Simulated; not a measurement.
# Eu2C4, a composed functional: a self-consistent calculation at fixed positions

Program: an electronic-structure code (development build), plane waves with its own PAW datasets. The cell matches entry 4324730 of the Crystallography Open Database, at 1.007 times its volume per atom.

## Input

Lengths are in Å, energies in eV and positions fractional. Keys for the starting density, mixing and convergence are left out.

```yaml
crystal:
  lattice:
    - [3.511532, 2.20983, 0.0]
    - [3.511532, -2.20983, 0.0]
    - [2.213969, 0.0, -7.278671]
  atoms:
    - { symbol: Eu, position: [0.18282, 0.81718, 0.75], spin: 7.0 }
    - { symbol: Eu, position: [0.81718, 0.18282, 0.25], spin: -7.0 }
    - { symbol: C, position: [0.4333, 0.1319, 0.9459], spin: 0.0 }
    - { symbol: C, position: [0.8681, 0.5667, 0.5541], spin: 0.0 }
    - { symbol: C, position: [0.5667, 0.8681, 0.0541], spin: 0.0 }
    - { symbol: C, position: [0.1319, 0.4333, 0.4459], spin: 0.0 }
kpoints:
  mp_grid: { grid: [3, 3, 2], shift: [0, 0, 0] }
magnetization:
  spin_polarized: true
scf:
  occupations: { method: fermi_dirac, width: 0.0211 }
hamiltonian:
  pseudopotentials: { kind: paw }
  xc:
    exchange: pbe
    correlation: pbe
    exx: { coeff: 0.354, omega: 0.333 }
total_charge: -1
basis:
  ecutwfc: 420
```

## Result

The hybrid ran on the mesh above. Its free energy and density were then corrected to a 5×5×3 mesh, by adding the change that a PBE run showed between the two meshes.

- Free energy: -18533.8410 eV per cell, -3088.9735 eV per atom (its zero depends on the PAW datasets)
- Valence electrons: 51
- k-points at the start of the run: 8
- Spin: collinear
- Total spin moment of the cell: about 0.0 μB

Electrons near each atom are the smooth valence density's integral over a sphere (radii in Å: Eu 1.40, C 1.06). The spheres may overlap, only waves up to 11 Å⁻¹ are summed, and the values aren't ionic charges. The spin moments are the program's own, from other spheres that don't overlap.

| Atom | Electrons | Spin moment, μB |
|---|---|---|
| Eu 1 | 14.90 | 6.87 |
| Eu 2 | 14.90 | -6.87 |
| C 3 | 4.41 | -0.01 |
| C 4 | 4.41 | -0.01 |
| C 5 | 4.41 | 0.01 |
| C 6 | 4.41 | 0.01 |

Long-wave Fourier components of the smooth valence density, as its integral over the cell times exp(-iG·r), in electrons:

| h k l | d, Å | Re | Im |
|---|---|---|---|
| 1 0 0 | 3.692 | 7.88 | 0.00 |
| 0 1 0 | 3.692 | 7.88 | 0.00 |
| 0 0 2 | 3.639 | -13.9 | 0.00 |
| 0 1 1 | 3.529 | -11.4 | 0.00 |
| 1 0 1 | 3.529 | 11.4 | 0.00 |
| 1 1 0 | 3.360 | 11.6 | 0.00 |
| 0 1 -1 | 3.099 | 25.2 | 0.00 |
| 1 0 -1 | 3.099 | -25.2 | 0.00 |
| 1 1 2 | 2.930 | -28.5 | 0.00 |
| 0 1 2 | 2.828 | -5.07 | 0.00 |
| 1 0 2 | 2.828 | -5.07 | 0.00 |
| 0 1 -2 | 2.407 | -9.81 | 0.00 |
| 1 0 -2 | 2.407 | -9.81 | 0.00 |
| 1 -1 0 | 2.210 | -11.2 | 0.00 |

This state isn't known to be the ground state.
